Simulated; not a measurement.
# Pd2SmGe2, r2SCAN +U: a self-consistent calculation at fixed positions

Program: an electronic-structure code (development build), plane waves with its own PAW datasets. The cell is a known structure type with other elements put in, then strained and with its atoms displaced. It was generated, and needn't be a real material.

## Input

Lengths are in Å, energies in eV and positions fractional. Keys for the starting density, mixing and convergence are left out.

```yaml
crystal:
  lattice:
    - [0.043442, 4.198413, 0.102728]
    - [4.139222, 0.043442, -0.139329]
    - [2.265366, 1.992611, -5.189224]
  atoms:
    - { symbol: Pd, position: [0.751614, 0.242959, 0.489449], spin: 1.0 }
    - { symbol: Pd, position: [0.260727, 0.750119, 0.507276], spin: 1.0 }
    - { symbol: Sm, position: [0.017292, 0.999941, 0.977853], spin: 5.0 }
    - { symbol: Ge, position: [0.357282, 0.357507, 0.240319] }
    - { symbol: Ge, position: [0.599217, 0.667892, 0.738864] }
kpoints:
  mp_grid: { grid: [5, 5, 4], shift: [0.5, 0.5, 0.5] }
magnetization:
  spin_polarized: true
scf:
  occupations: { method: fermi_dirac }
hamiltonian:
  pseudopotentials: { kind: paw }
  xc: r2scan
  hubbard:
    projectors: all-electron-ortho-atomic
    sites: [{ species: Sm, l: f, u_eff: 3.13 }]
basis:
  ecutwfc: 500
```

## Result

- Free energy: -30837.9935 eV per cell, -6167.5987 eV per atom (its zero depends on the PAW datasets)
- Energy extrapolated to zero smearing: -30837.9298 eV per cell
- Valence electrons: 80
- k-points at the start of the run: 50
- Spin: collinear
- Total spin moment of the cell: about 5.8 μB

Electrons near each atom are the smooth valence density's integral over a sphere (radii in Å: Pd 1.40, Sm 1.40, Ge 1.40). The spheres may overlap, only waves up to 11 Å⁻¹ are summed, and the values aren't ionic charges. The spin moments are the program's own, from other spheres that don't overlap.

| Atom | Electrons | Spin moment, μB |
|---|---|---|
| Pd 1 | 17.69 | 0.02 |
| Pd 2 | 17.71 | 0.02 |
| Sm 3 | 13.74 | 5.56 |
| Ge 4 | 13.36 | 0.00 |
| Ge 5 | 13.64 | 0.00 |

Eigenvalues of the Hubbard occupation matrices (spin up; spin down):

- Sm 3 4f: 0.01 0.57 0.99 0.99 1.00 1.00 1.00; 0.00 0.00 0.00 0.00 0.00 0.00 0.00

Long-wave Fourier components of the smooth valence density, as its integral over the cell times exp(-iG·r), in electrons:

| h k l | d, Å | Re | Im |
|---|---|---|---|
| 0 0 1 | 5.157 | -18.4 | 1.43 |
| 1 0 0 | 3.955 | -5.94 | -3.35 |
| 0 1 1 | 3.929 | -9.74 | 1.71 |
| 1 0 1 | 3.818 | -1.76 | -2.75 |
| 0 1 0 | 3.748 | -1.03 | 0.99 |
| 1 1 1 | 2.978 | 4.42 | 2.76 |
| 1 -1 0 | 2.909 | 3.75 | 4.50 |
| 0 1 2 | 2.736 | 20.9 | 2.84 |
| 1 0 -1 | 2.727 | 19.7 | -1.02 |
| 1 -1 -1 | 2.629 | 31.7 | -2.79 |
| 1 0 2 | 2.596 | 16.9 | 4.74 |
| 1 1 2 | 2.594 | 30.3 | 1.82 |
| 0 0 2 | 2.579 | 9.74 | 0.11 |
| 1 1 0 | 2.564 | 24.7 | -1.31 |

This state isn't known to be the ground state. An open f shell has many self-consistent states, and a run often ends in a higher one.
